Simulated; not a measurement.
# Y2Ni4, r2SCANh: a self-consistent calculation at fixed positions

Program: an electronic-structure code (development build), plane waves with its own PAW datasets. The cell matches entry 1538714 of the Crystallography Open Database, at 0.963 times its volume per atom.

## Input

Lengths are in Å, energies in eV and positions fractional. Keys for the starting density, mixing and convergence are left out.

```yaml
crystal:
  lattice:
    - [0.0, 3.5160199, 3.5160199]
    - [3.5160199, 0.0, 3.5160199]
    - [3.5160199, 3.5160199, 0.0]
  atoms:
    - { symbol: "Y", position: [0.0, 0.0, 0.0] }
    - { symbol: "Y", position: [0.25, 0.25, 0.25] }
    - { symbol: Ni, position: [0.625, 0.625, 0.625], spin: 2.0 }
    - { symbol: Ni, position: [0.125, 0.625, 0.625], spin: 2.0 }
    - { symbol: Ni, position: [0.625, 0.625, 0.125], spin: 2.0 }
    - { symbol: Ni, position: [0.625, 0.125, 0.625], spin: 2.0 }
kpoints:
  mp_grid: { grid: [3, 3, 3], shift: [0, 0, 0] }
magnetization:
  spin_polarized: true
scf:
  occupations: { method: fermi_dirac }
hamiltonian:
  pseudopotentials: { kind: paw }
  xc: r2scanh
basis:
  ecutwfc: 500
```

## Result

The hybrid ran on the mesh above. Its free energy and density were then corrected to a 5×5×5 mesh, by adding the change that an r2SCAN run showed between the two meshes.

- Free energy: -31097.1814 eV per cell, -5182.8636 eV per atom (its zero depends on the PAW datasets)
- Valence electrons: 94
- k-points at the start of the run: 4
- Spin: collinear, with every site's spin moment under 0.01 μB

Electrons near each atom are the smooth valence density's integral over a sphere (radii in Å: Y 1.40, Ni 1.38). The spheres may overlap, only waves up to 11 Å⁻¹ are summed, and the values aren't ionic charges.

| Atom | Electrons |
|---|---|
| Y 1 | 8.96 |
| Y 2 | 8.96 |
| Ni 3 | 17.97 |
| Ni 4 | 17.97 |
| Ni 5 | 17.97 |
| Ni 6 | 17.97 |

Long-wave Fourier components of the smooth valence density, as its integral over the cell times exp(-iG·r), in electrons:

| h k l | d, Å | Re | Im |
|---|---|---|---|
| 1 1 1 | 4.060 | -14.8 | -14.8 |
| 0 1 0 | 4.060 | -14.8 | 14.8 |
| 1 0 0 | 4.060 | -14.8 | 14.8 |
| 0 0 1 | 4.060 | -14.8 | 14.8 |
| 0 1 -1 | 2.486 | 8.14 | 0.00 |
| 1 0 -1 | 2.486 | 8.14 | 0.00 |
| 1 1 2 | 2.486 | 8.14 | 0.00 |
| 1 2 1 | 2.486 | 8.14 | 0.00 |
| 1 -1 0 | 2.486 | 8.14 | 0.00 |
| 2 1 1 | 2.486 | 8.14 | 0.00 |
| 0 1 2 | 2.120 | 18.7 | 18.7 |
| 0 2 1 | 2.120 | 18.7 | 18.7 |
| 1 0 2 | 2.120 | 18.7 | 18.7 |
| 1 2 0 | 2.120 | 18.7 | 18.7 |

This state isn't known to be the ground state.
